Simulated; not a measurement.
# Bi2O4Br, PBE: a self-consistent calculation at fixed positions

Program: an electronic-structure code (development build), plane waves with its own PAW datasets. The cell is a crystal's, with a point defect. It was generated, and needn't be a real material.

## Input

Lengths are in Å, energies in eV and positions fractional. Keys for the starting density, mixing and convergence are left out.

```yaml
crystal:
  lattice:
    - [3.76749, 0.004639, -0.011009]
    - [0.004639, 3.766982, 0.006587]
    - [-0.026076, 0.015601, 8.916616]
  atoms:
    - { symbol: Bi, position: [0.521328, 0.50803, 0.749448] }
    - { symbol: Bi, position: [0.507279, 0.436594, 0.251824] }
    - { symbol: O, position: [0.500711, 0.045775, 0.862496] }
    - { symbol: O, position: [0.02348, 0.571859, 0.868783] }
    - { symbol: O, position: [0.509859, 0.063975, 0.156983] }
    - { symbol: O, position: [0.997017, 0.464501, 0.16808] }
    - { symbol: Br, position: [0.0963, 0.01242, 0.480079] }
kpoints:
  mp_grid: { grid: [5, 5, 2], shift: [0.0, 0.0, 0.5] }
magnetization:
  spin_polarized: false
scf:
  occupations: { method: fermi_dirac }
  lower_state_search: "off"
hamiltonian:
  pseudopotentials: { kind: paw }
  xc: pbe
basis:
  ecutwfc: 420
```

## Result

- Free energy: -29834.4570 eV per cell, -4262.0653 eV per atom (its zero depends on the PAW datasets)
- Energy extrapolated to zero smearing: -29834.3640 eV per cell
- Valence electrons: 61
- k-points at the start of the run: 25
- Spin: not polarised

Electrons near each atom are the smooth valence density's integral over a sphere (radii in Å: Bi 1.40, O 0.95, Br 1.40). The spheres may overlap, only waves up to 11 Å⁻¹ are summed, and the values aren't ionic charges.

| Atom | Electrons |
|---|---|
| Bi 1 | 12.91 |
| Bi 2 | 13.91 |
| O 3 | 5.53 |
| O 4 | 5.47 |
| O 5 | 5.93 |
| O 6 | 5.63 |
| Br 7 | 6.05 |

Long-wave Fourier components of the smooth valence density, as its integral over the cell times exp(-iG·r), in electrons:

| h k l | d, Å | Re | Im |
|---|---|---|---|
| 0 0 1 | 8.916 | 7.44 | -2.02 |
| 0 0 2 | 4.458 | -22.7 | 2.37 |
| 1 0 0 | 3.767 | -15.6 | -0.91 |
| 0 1 0 | 3.767 | -14.1 | -5.78 |
| 1 0 -1 | 3.478 | -2.59 | 2.50 |
| 0 1 1 | 3.474 | -9.94 | -1.25 |
| 0 1 -1 | 3.466 | 3.91 | -0.26 |
| 1 0 1 | 3.463 | -3.00 | 1.10 |
| 0 0 3 | 2.972 | -18.1 | 3.28 |
| 1 0 -2 | 2.886 | 15.6 | -3.62 |
| 0 1 2 | 2.882 | 14.4 | 4.09 |
| 0 1 -2 | 2.872 | 20.1 | 2.79 |
| 1 0 2 | 2.869 | 18.1 | -2.18 |
| 1 1 0 | 2.667 | -0.01 | 3.98 |

This state isn't known to be the ground state.
